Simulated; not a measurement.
# TeO2Tb2, PBEsol +U with spin-orbit coupling: a self-consistent calculation at fixed positions

Program: an electronic-structure code (development build), plane waves with its own PAW datasets. The cell is strained, with displaced atoms. It was generated, and needn't be a real material.

## Input

Lengths are in Å, energies in eV and positions fractional. Keys for the starting density, mixing and convergence are left out.

```yaml
crystal:
  lattice:
    - [-0.059064, 3.999838, -0.027772]
    - [3.85181, -0.059064, 0.026427]
    - [1.854595, 2.014291, -6.445883]
  atoms:
    - { symbol: Te, position: [0.009248, 0.998135, 0.00024] }
    - { symbol: O, position: [0.243004, 0.748116, 0.506765] }
    - { symbol: O, position: [0.746211, 0.251388, 0.504307] }
    - { symbol: Tb, position: [0.346792, 0.336907, 0.315655], spin: 6, spin_axis: [0.26482, 0.28762, -0.92041] }
    - { symbol: Tb, position: [0.663164, 0.646426, 0.674264], spin: -6, spin_axis: [0.26482, 0.28762, -0.92041] }
kpoints:
  mp_grid: { grid: [5, 5, 3], shift: [0.0, 0.0, 0.0] }
magnetization:
  noncollinear: true
  spin_orbit: true
scf:
  occupations: { method: fermi_dirac, width: 0.1418 }
hamiltonian:
  pseudopotentials: { kind: paw_fr }
  xc: pbesol
  hubbard:
    projectors: all-electron-ortho-atomic
    sites: [{ species: Tb, l: f, u_eff: 4.05 }]
basis:
  ecutwfc: 420
```

## Result

- Free energy: -27730.6700 eV per cell, -5546.1340 eV per atom (its zero depends on the PAW datasets)
- Energy extrapolated to zero smearing: -27730.6642 eV per cell
- Valence electrons: 66
- k-points at the start of the run: 75
- Spin: spinor wavefunctions
- Total spin moment of the cell: about (-0.2, -0.3, -0.5) μB

Electrons near each atom are the smooth valence density's integral over a sphere (radii in Å: Te 1.40, O 0.95, Tb 1.40). The spheres may overlap, only waves up to 11 Å⁻¹ are summed, and the values aren't ionic charges. The spin moments are the program's own, under a smooth weight round each atom that overlaps its neighbours', so an atom can show some of a neighbour's spin and they needn't add up to the total.

| Atom | Electrons | Spin moment (x, y, z), μB |
|---|---|---|
| Te 1 | 14.19 | 0.00, 0.00, 0.00 |
| O 2 | 5.71 | -0.01, 0.00, 0.00 |
| O 3 | 5.72 | -0.07, 0.00, 0.02 |
| Tb 4 | 16.73 | 5.08, -0.45, -2.53 |
| Tb 5 | 16.86 | -5.31, 0.17, 2.04 |

Eigenvalues of the Hubbard occupation matrices (spin and orbital together):

- Tb 4 4f: 0.01 0.01 0.01 0.01 0.01 0.02 1.00 1.00 1.00 1.00 1.00 1.00 1.00 1.00
- Tb 5 4f: 0.01 0.01 0.01 0.01 0.01 0.02 1.00 1.00 1.00 1.00 1.00 1.00 1.00 1.00

Long-wave Fourier components of the smooth valence density, as its integral over the cell times exp(-iG·r), in electrons:

| h k l | d, Å | Re | Im |
|---|---|---|---|
| 0 0 1 | 6.444 | -11.6 | -0.06 |
| 1 0 1 | 3.833 | -2.72 | -0.71 |
| 1 0 0 | 3.804 | -3.20 | -0.19 |
| 0 1 0 | 3.702 | -3.83 | -0.64 |
| 0 1 1 | 3.676 | -2.11 | -1.02 |
| 0 0 2 | 3.222 | 4.26 | -1.69 |
| 1 0 2 | 2.947 | 31.8 | 0.15 |
| 1 0 -1 | 2.907 | 31.2 | -1.92 |
| 0 1 -1 | 2.886 | 31.3 | 0.58 |
| 0 1 2 | 2.849 | 30.9 | 2.60 |
| 1 -1 0 | 2.816 | 21.9 | -2.73 |
| 1 1 1 | 2.733 | 21.3 | 0.71 |
| 1 -1 1 | 2.599 | 7.93 | -0.15 |
| 1 -1 -1 | 2.562 | 7.07 | 1.03 |

This state isn't known to be the ground state. An open f shell has many self-consistent states, and a run often ends in a higher one.
